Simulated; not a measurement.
# NaFSe2, a composed functional: a self-consistent calculation at fixed positions

Program: an electronic-structure code (development build), plane waves with its own PAW datasets. The cell is a known structure type with other elements put in, then strained and with its atoms displaced. It was generated, and needn't be a real material.

## Input

Lengths are in Å, energies in eV and positions fractional. Keys for the starting density, mixing and convergence are left out.

```yaml
crystal:
  lattice:
    - [1.775424, 3.061961, -0.054723]
    - [-1.880834, 3.12282, -0.063689]
    - [0.051469, -2.186126, 6.843341]
  atoms:
    - { symbol: Na, position: [0.48508, 0.486505, 0.491753] }
    - { symbol: F, position: [0.991742, 0.988351, 0.987835] }
    - { symbol: Se, position: [0.263947, 0.269174, 0.789744] }
    - { symbol: Se, position: [0.697221, 0.724213, 0.187522] }
kpoints:
  mp_grid: { grid: [4, 3, 2], shift: [0, 0, 0] }
magnetization:
  spin_polarized: false
scf:
  occupations: { method: gaussian, width: 0.0458 }
hamiltonian:
  pseudopotentials: { kind: paw }
  xc:
    exchange: pbe
    correlation: pbe
    exx: { coeff: 0.275, omega: 0.285 }
basis:
  ecutwfc: 420
```

## Result

The hybrid ran on the mesh above. Its free energy and density were then corrected to a 6×6×3 mesh, by adding the change that a PBE run showed between the two meshes.

- Free energy: -13231.4286 eV per cell, -3307.8571 eV per atom (its zero depends on the PAW datasets)
- Valence electrons: 48
- k-points at the start of the run: 14
- Spin: not polarised

Electrons near each atom are the smooth valence density's integral over a sphere (radii in Å: Na 1.40, F 0.96, Se 1.40). The spheres may overlap, only waves up to 11 Å⁻¹ are summed, and the values aren't ionic charges.

| Atom | Electrons |
|---|---|
| Na 1 | 8.37 |
| F 2 | 6.63 |
| Se 3 | 14.56 |
| Se 4 | 14.55 |

Long-wave Fourier components of the smooth valence density, as its integral over the cell times exp(-iG·r), in electrons:

| h k l | d, Å | Re | Im |
|---|---|---|---|
| 0 0 1 | 6.800 | 7.62 | 0.74 |
| 0 0 2 | 3.400 | -5.71 | -1.05 |
| 0 1 0 | 3.144 | -4.35 | -0.27 |
| 1 1 -1 | 3.072 | -0.52 | -0.52 |
| 0 1 -1 | 3.067 | -9.30 | 1.30 |
| 1 0 0 | 3.058 | -5.75 | -0.87 |
| 1 0 -1 | 2.979 | -9.26 | -0.94 |
| 1 1 0 | 2.927 | -7.95 | -1.00 |
| 1 1 -2 | 2.687 | 30.5 | 0.33 |
| 0 1 1 | 2.679 | 29.1 | 3.24 |
| 1 0 1 | 2.631 | 28.0 | 4.87 |
| 0 1 -2 | 2.543 | -10.3 | 0.81 |
| 1 0 -2 | 2.487 | -9.10 | -0.22 |
| 1 1 1 | 2.420 | -12.4 | -2.84 |

This state isn't known to be the ground state.
